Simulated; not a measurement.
# CuO2Cs2, r2SCAN: a self-consistent calculation at fixed positions

Program: an electronic-structure code (development build), plane waves with its own PAW datasets. The cell matches entry 1536867 of the Crystallography Open Database, at 1.034 times its volume per atom.

## Input

Lengths are in Å, energies in eV and positions fractional. Keys for the starting density, mixing and convergence are left out.

```yaml
crystal:
  lattice:
    - [-2.01061983, 2.01061983, 7.36047628]
    - [2.01061983, -2.01061983, 7.36047628]
    - [2.01061983, 2.01061983, -7.36047628]
  atoms:
    - { symbol: Cu, position: [0.0, 0.0, 0.0] }
    - { symbol: O, position: [0.0, 0.5, 0.5] }
    - { symbol: O, position: [0.5, 0.0, 0.5] }
    - { symbol: Cs, position: [0.25, 0.75, 0.5] }
    - { symbol: Cs, position: [0.75, 0.25, 0.5] }
kpoints:
  mp_grid: { grid: [5, 5, 6], shift: [0.0, 0.0, 0.0] }
magnetization:
  spin_polarized: false
scf:
  occupations: { method: fermi_dirac }
  lower_state_search: "off"
hamiltonian:
  pseudopotentials: { kind: paw }
  xc: r2scan
basis:
  ecutwfc: 500
```

## Result

- Free energy: -19130.6201 eV per cell, -3826.1240 eV per atom (its zero depends on the PAW datasets)
- Energy extrapolated to zero smearing: -19130.5542 eV per cell
- Valence electrons: 49
- k-points at the start of the run: 48
- Spin: not polarised

Electrons near each atom are the smooth valence density's integral over a sphere (radii in Å: Cu 1.40, O 0.95, Cs 1.40). The spheres may overlap, only waves up to 11 Å⁻¹ are summed, and the values aren't ionic charges.

| Atom | Electrons |
|---|---|
| Cu 1 | 18.53 |
| O 2 | 5.44 |
| O 3 | 5.44 |
| Cs 4 | 7.00 |
| Cs 5 | 7.00 |

Long-wave Fourier components of the smooth valence density, as its integral over the cell times exp(-iG·r), in electrons:

| h k l | d, Å | Re | Im |
|---|---|---|---|
| 1 1 -1 | 7.361 | 15.3 | 0.00 |
| 0 1 0 | 3.879 | 15.7 | 0.00 |
| 0 1 -1 | 3.879 | 15.7 | 0.00 |
| 1 0 0 | 3.879 | 15.7 | 0.00 |
| 1 0 -1 | 3.879 | 15.7 | 0.00 |
| 2 2 -2 | 3.680 | 34.3 | 0.00 |
| 1 2 -2 | 3.110 | 14.5 | 0.00 |
| 1 2 -1 | 3.110 | 14.5 | 0.00 |
| 2 1 -2 | 3.110 | 14.5 | 0.00 |
| 2 1 -1 | 3.110 | 14.5 | 0.00 |
| 0 0 1 | 2.843 | 0.39 | 0.00 |
| 1 -1 0 | 2.843 | 0.40 | 0.00 |
| 0 2 -1 | 2.652 | 9.79 | 0.00 |
| 1 1 0 | 2.652 | 9.79 | 0.00 |

This state isn't known to be the ground state.
